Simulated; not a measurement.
# H8Ge2N4Zn, r2SCAN: a self-consistent calculation at fixed positions

Program: an electronic-structure code (development build), plane waves with its own PAW datasets. The cell is a known structure type with other elements put in, then strained and with its atoms displaced. It was generated, and needn't be a real material.

## Input

Lengths are in Å, energies in eV and positions fractional. Keys for the starting density, mixing and convergence are left out.

```yaml
crystal:
  lattice:
    - [4.316545, 3.672465, 0.047823]
    - [4.304676, -3.658993, 0.082047]
    - [1.002936, 0.018852, -3.879839]
  atoms:
    - { symbol: H, position: [0.329764, 0.995567, 0.461299] }
    - { symbol: H, position: [0.001159, 0.662885, 0.538415] }
    - { symbol: H, position: [0.676792, 0.005237, 0.517347] }
    - { symbol: H, position: [0.997354, 0.317477, 0.468227] }
    - { symbol: Ge, position: [0.277921, 0.286765, 0.023888] }
    - { symbol: Ge, position: [0.718398, 0.72091, 0.997401] }
    - { symbol: "N", position: [0.238367, 0.862326, 0.621589] }
    - { symbol: "N", position: [0.149668, 0.771872, 0.355391] }
    - { symbol: "N", position: [0.758703, 0.139582, 0.363296] }
    - { symbol: "N", position: [0.8458, 0.24651, 0.61547] }
    - { symbol: H, position: [0.382149, 0.720189, 0.68004] }
    - { symbol: H, position: [0.277342, 0.610345, 0.329115] }
    - { symbol: H, position: [0.612851, 0.264294, 0.343595] }
    - { symbol: H, position: [0.740058, 0.386966, 0.672772] }
    - { symbol: Zn, position: [0.991258, 0.999898, 0.980666] }
kpoints:
  mp_grid: { grid: [3, 3, 5], shift: [0.0, 0.5, 0.5] }
magnetization:
  spin_polarized: false
scf:
  occupations: { method: fermi_dirac }
  lower_state_search: "off"
hamiltonian:
  pseudopotentials: { kind: paw }
  xc: r2scan
basis:
  ecutwfc: 500
```

## Result

- Free energy: -13591.7851 eV per cell, -906.1190 eV per atom (its zero depends on the PAW datasets)
- Energy extrapolated to zero smearing: -13591.7316 eV per cell
- Valence electrons: 68
- k-points at the start of the run: 23
- Spin: not polarised

Electrons near each atom are the smooth valence density's integral over a sphere (radii in Å: H 0.66, Ge 1.40, N 1.02, Zn 1.40). The spheres may overlap, only waves up to 11 Å⁻¹ are summed, and the values aren't ionic charges.

| Atom | Electrons |
|---|---|
| H 1 | 0.95 |
| H 2 | 0.75 |
| H 3 | 1.01 |
| H 4 | 0.95 |
| Ge 5 | 12.69 |
| Ge 6 | 12.74 |
| N 7 | 5.48 |
| N 8 | 5.35 |
| N 9 | 5.57 |
| N 10 | 5.60 |
| H 11 | 0.87 |
| H 12 | 0.87 |
| H 13 | 1.01 |
| H 14 | 1.11 |
| Zn 15 | 12.10 |

Long-wave Fourier components of the smooth valence density, as its integral over the cell times exp(-iG·r), in electrons:

| h k l | d, Å | Re | Im |
|---|---|---|---|
| 1 0 0 | 5.520 | 11.1 | 0.63 |
| 0 1 0 | 5.515 | 11.3 | -0.01 |
| 1 1 0 | 4.190 | 3.23 | 0.52 |
| 0 0 1 | 3.894 | 16.6 | -1.04 |
| 1 -1 0 | 3.666 | 16.6 | 0.89 |
| 1 0 1 | 3.457 | 0.45 | 1.49 |
| 0 1 1 | 3.430 | 0.02 | 1.50 |
| 1 1 1 | 3.261 | -10.1 | 2.88 |
| 0 1 -1 | 2.980 | 2.06 | -0.08 |
| 1 0 -1 | 2.964 | 3.07 | -0.83 |
| 2 0 0 | 2.760 | -17.8 | 0.52 |
| 0 2 0 | 2.758 | -16.3 | 1.36 |
| 1 -1 1 | 2.682 | 33.7 | 1.17 |
| 1 -1 -1 | 2.657 | 32.9 | 1.18 |

This state isn't known to be the ground state.
